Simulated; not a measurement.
# EuIrAl4Si2, PBE: a self-consistent calculation at fixed positions

Program: an electronic-structure code (development build), plane waves with its own PAW datasets. The cell is disordered. It was generated, and needn't be a real material.

## Input

Lengths are in Å, energies in eV and positions fractional. Keys for the starting density, mixing and convergence are left out.

```yaml
crystal:
  lattice:
    - [5.728269, -0.748892, -1.745087]
    - [-0.482938, 4.676916, -0.168565]
    - [-0.796146, -0.006107, 6.417388]
  atoms:
    - { symbol: Eu, position: [0.283541, 0.119967, 0.808732] }
    - { symbol: Ir, position: [0.588707, 0.278368, 0.516607] }
    - { symbol: Al, position: [0.464433, 0.672573, 0.104805] }
    - { symbol: Al, position: [0.807128, 0.371624, 0.223152] }
    - { symbol: Al, position: [0.772179, 0.742704, 0.878186] }
    - { symbol: Al, position: [0.780895, 0.828038, 0.487789] }
    - { symbol: Si, position: [0.102584, 0.040327, 0.286979] }
    - { symbol: Si, position: [0.35241, 0.70114, 0.490269] }
kpoints:
  mp_grid: { grid: [4, 4, 3], shift: [0.5, 0.5, 0.0] }
magnetization:
  spin_polarized: false
scf:
  occupations: { method: fermi_dirac }
  lower_state_search: "off"
hamiltonian:
  pseudopotentials: { kind: paw }
  xc: pbe
basis:
  ecutwfc: 420
```

## Result

- Free energy: -24116.3532 eV per cell, -3014.5442 eV per atom (its zero depends on the PAW datasets)
- Energy extrapolated to zero smearing: -24115.9006 eV per cell
- Valence electrons: 54
- k-points at the start of the run: 24
- Spin: not polarised

Electrons near each atom are the smooth valence density's integral over a sphere (radii in Å: Eu 1.40, Ir 1.40, Al 1.40, Si 1.40). The spheres may overlap, only waves up to 11 Å⁻¹ are summed, and the values aren't ionic charges.

| Atom | Electrons |
|---|---|
| Eu 1 | 14.82 |
| Ir 2 | 15.88 |
| Al 3 | 2.14 |
| Al 4 | 2.06 |
| Al 5 | 1.97 |
| Al 6 | 2.42 |
| Si 7 | 3.26 |
| Si 8 | 3.32 |

Long-wave Fourier components of the smooth valence density, as its integral over the cell times exp(-iG·r), in electrons:

| h k l | d, Å | Re | Im |
|---|---|---|---|
| 0 0 1 | 5.872 | -11.7 | 9.91 |
| 1 0 0 | 5.359 | -15.0 | -4.77 |
| 1 0 -1 | 5.182 | 0.26 | -5.02 |
| 0 1 0 | 4.565 | 7.41 | -17.3 |
| 1 -1 0 | 3.980 | 3.66 | -20.1 |
| 0 1 -1 | 3.837 | -3.25 | 0.90 |
| 1 -1 -1 | 3.661 | -3.12 | 1.77 |
| 0 1 1 | 3.409 | 11.1 | 13.7 |
| 1 0 1 | 3.326 | 16.6 | -12.2 |
| 1 1 -1 | 3.231 | -13.8 | -1.31 |
| 1 0 -2 | 3.200 | -16.7 | 11.1 |
| 1 1 0 | 3.124 | 0.34 | 0.17 |
| 1 -1 1 | 3.020 | 14.3 | 9.58 |
| 2 0 -1 | 2.947 | -3.38 | 17.5 |

This state isn't known to be the ground state.
